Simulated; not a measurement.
# Li8Zn4Si4, r2SCAN: a self-consistent calculation at fixed positions

Program: an electronic-structure code (development build), plane waves with its own PAW datasets. The cell is strained, with displaced atoms. It was generated, and needn't be a real material.

## Input

Lengths are in Å, energies in eV and positions fractional. Keys for the starting density, mixing and convergence are left out.

```yaml
crystal:
  lattice:
    - [4.318159, -0.047062, 0.09029]
    - [-2.199836, 3.683529, -0.02569]
    - [0.34968, 0.087005, 16.574799]
  atoms:
    - { symbol: Li, position: [0.339773, 0.68725, 0.042068] }
    - { symbol: Li, position: [0.644533, 0.329236, 0.960756] }
    - { symbol: Zn, position: [0.011395, 0.01075, 0.381068] }
    - { symbol: Zn, position: [0.01305, 0.001944, 0.615827] }
    - { symbol: Li, position: [0.338777, 0.661627, 0.542174] }
    - { symbol: Li, position: [0.665158, 0.325165, 0.462544] }
    - { symbol: Zn, position: [0.005855, 0.989458, 0.134733] }
    - { symbol: Zn, position: [0.000607, 0.97995, 0.865093] }
    - { symbol: Si, position: [0.35066, 0.658723, 0.873226] }
    - { symbol: Si, position: [0.674867, 0.329742, 0.129897] }
    - { symbol: Li, position: [0.346817, 0.665741, 0.708011] }
    - { symbol: Li, position: [0.668965, 0.315909, 0.289847] }
    - { symbol: Li, position: [0.34355, 0.675313, 0.202583] }
    - { symbol: Li, position: [0.660589, 0.32177, 0.798109] }
    - { symbol: Si, position: [0.322821, 0.650635, 0.377424] }
    - { symbol: Si, position: [0.674472, 0.346924, 0.624308] }
kpoints:
  mp_grid: { grid: [5, 5, 1], shift: [0.0, 0.0, 0.5] }
magnetization:
  spin_polarized: false
scf:
  occupations: { method: fermi_dirac }
  lower_state_search: "off"
hamiltonian:
  pseudopotentials: { kind: paw }
  xc: r2scan
basis:
  ecutwfc: 500
```

## Result

- Free energy: -17504.5345 eV per cell, -1094.0334 eV per atom (its zero depends on the PAW datasets)
- Energy extrapolated to zero smearing: -17504.4937 eV per cell
- Valence electrons: 88
- k-points at the start of the run: 13
- Spin: not polarised

Electrons near each atom are the smooth valence density's integral over a sphere (radii in Å: Li 1.40, Zn 1.40, Si 1.40). The spheres may overlap, only waves up to 11 Å⁻¹ are summed, and the values aren't ionic charges.

| Atom | Electrons |
|---|---|
| Li 1 | 2.64 |
| Li 2 | 2.62 |
| Zn 3 | 11.37 |
| Zn 4 | 11.38 |
| Li 5 | 2.74 |
| Li 6 | 2.70 |
| Zn 7 | 11.38 |
| Zn 8 | 11.38 |
| Si 9 | 3.36 |
| Si 10 | 3.39 |
| Li 11 | 2.64 |
| Li 12 | 2.65 |
| Li 13 | 2.77 |
| Li 14 | 2.77 |
| Si 15 | 3.34 |
| Si 16 | 3.35 |

Long-wave Fourier components of the smooth valence density, as its integral over the cell times exp(-iG·r), in electrons:

| h k l | d, Å | Re | Im |
|---|---|---|---|
| 0 0 1 | 16.563 | -1.79 | -0.17 |
| 0 0 2 | 8.281 | -0.50 | -0.22 |
| 0 0 3 | 5.521 | -5.69 | 0.56 |
| 0 0 4 | 4.141 | -38.2 | -0.71 |
| 1 -1 0 | 3.754 | 25.7 | -2.51 |
| 1 -1 1 | 3.685 | -0.99 | -0.59 |
| 1 0 0 | 3.681 | 24.8 | -1.62 |
| 0 1 0 | 3.659 | 25.8 | 0.84 |
| 1 -1 -1 | 3.637 | -2.06 | -1.69 |
| 1 0 1 | 3.625 | -2.02 | 0.28 |
| 0 1 1 | 3.582 | -1.99 | 1.39 |
| 0 1 -1 | 3.565 | -0.19 | 2.34 |
| 1 0 -1 | 3.562 | -1.73 | 1.28 |
| 1 -1 2 | 3.459 | 0.53 | 0.23 |

This state isn't known to be the ground state.
